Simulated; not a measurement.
# Tl6Sn6, a composed functional: a self-consistent calculation at fixed positions

Program: an electronic-structure code (development build), plane waves with its own PAW datasets. The cell is a slab in vacuum. It was generated, and needn't be a real material.

## Input

Lengths are in Å, energies in eV and positions fractional. Keys for the starting density, mixing and convergence are left out.

```yaml
crystal:
  lattice:
    - [4.270591, 0.0, 0.0]
    - [-0.069359, 4.90699, 0.0]
    - [0.0, 0.0, 26.837432]
  atoms:
    - { symbol: Tl, position: [0.052511, 0.504145, 0.053744] }
    - { symbol: Tl, position: [0.018799, 0.541613, 0.235172] }
    - { symbol: Tl, position: [0.101729, 0.44962, 0.408716] }
    - { symbol: Sn, position: [0.43913, 0.045638, 0.052735] }
    - { symbol: Sn, position: [0.480225, 0.996471, 0.231412] }
    - { symbol: Sn, position: [0.538113, 0.027321, 0.420354] }
    - { symbol: Sn, position: [0.48126, 0.538822, 0.134452] }
    - { symbol: Sn, position: [0.583486, 0.440702, 0.3326] }
    - { symbol: Sn, position: [0.585981, 0.462422, 0.506332] }
    - { symbol: Tl, position: [0.012692, 0.981142, 0.14327] }
    - { symbol: Tl, position: [0.999034, 0.959546, 0.323545] }
    - { symbol: Tl, position: [0.012401, 0.97315, 0.50527] }
kpoints:
  mp_grid: { grid: [4, 4, 1], shift: [0.0, 0.0, 0.0] }
magnetization:
  spin_polarized: false
scf:
  occupations: { method: fermi_dirac, width: 0.0954 }
  lower_state_search: "off"
hamiltonian:
  pseudopotentials: { kind: paw }
  xc: { exchange: pbe, correlation: pbe }
basis:
  ecutwfc: 420
```

## Result

- Free energy: -104806.3609 eV per cell, -8733.8634 eV per atom (its zero depends on the PAW datasets)
- Energy extrapolated to zero smearing: -104806.2563 eV per cell
- Valence electrons: 162
- k-points at the start of the run: 10
- Spin: not polarised

Electrons near each atom are the smooth valence density's integral over a sphere (radii in Å: Tl 1.40, Sn 1.40). The spheres may overlap, only waves up to 11 Å⁻¹ are summed, and the values aren't ionic charges.

| Atom | Electrons |
|---|---|
| Tl 1 | 11.35 |
| Tl 2 | 11.32 |
| Tl 3 | 11.41 |
| Sn 4 | 12.16 |
| Sn 5 | 12.16 |
| Sn 6 | 12.25 |
| Sn 7 | 12.22 |
| Sn 8 | 12.23 |
| Sn 9 | 12.10 |
| Tl 10 | 11.37 |
| Tl 11 | 11.35 |
| Tl 12 | 11.29 |

Long-wave Fourier components of the smooth valence density, as its integral over the cell times exp(-iG·r), in electrons:

| h k l | d, Å | Re | Im |
|---|---|---|---|
| 0 0 1 | 26.837 | -17.0 | -92.1 |
| 0 0 2 | 13.419 | 14.5 | -4.67 |
| 0 0 3 | 8.946 | -15.0 | -29.5 |
| 0 0 4 | 6.709 | 6.50 | -10.7 |
| 0 0 5 | 5.367 | -14.7 | -9.18 |
| 0 1 0 | 4.907 | 1.09 | -3.62 |
| 0 1 1 | 4.827 | 1.17 | 4.92 |
| 0 1 -1 | 4.827 | -0.81 | 7.21 |
| 0 1 2 | 4.609 | 6.97 | -8.50 |
| 0 1 -2 | 4.609 | -9.27 | -7.57 |
| 0 0 6 | 4.473 | 4.61 | -14.8 |
| 0 1 3 | 4.302 | -10.3 | -4.01 |
| 0 1 -3 | 4.302 | 5.16 | -8.39 |
| 1 0 0 | 4.270 | -5.02 | -4.39 |

This state isn't known to be the ground state.
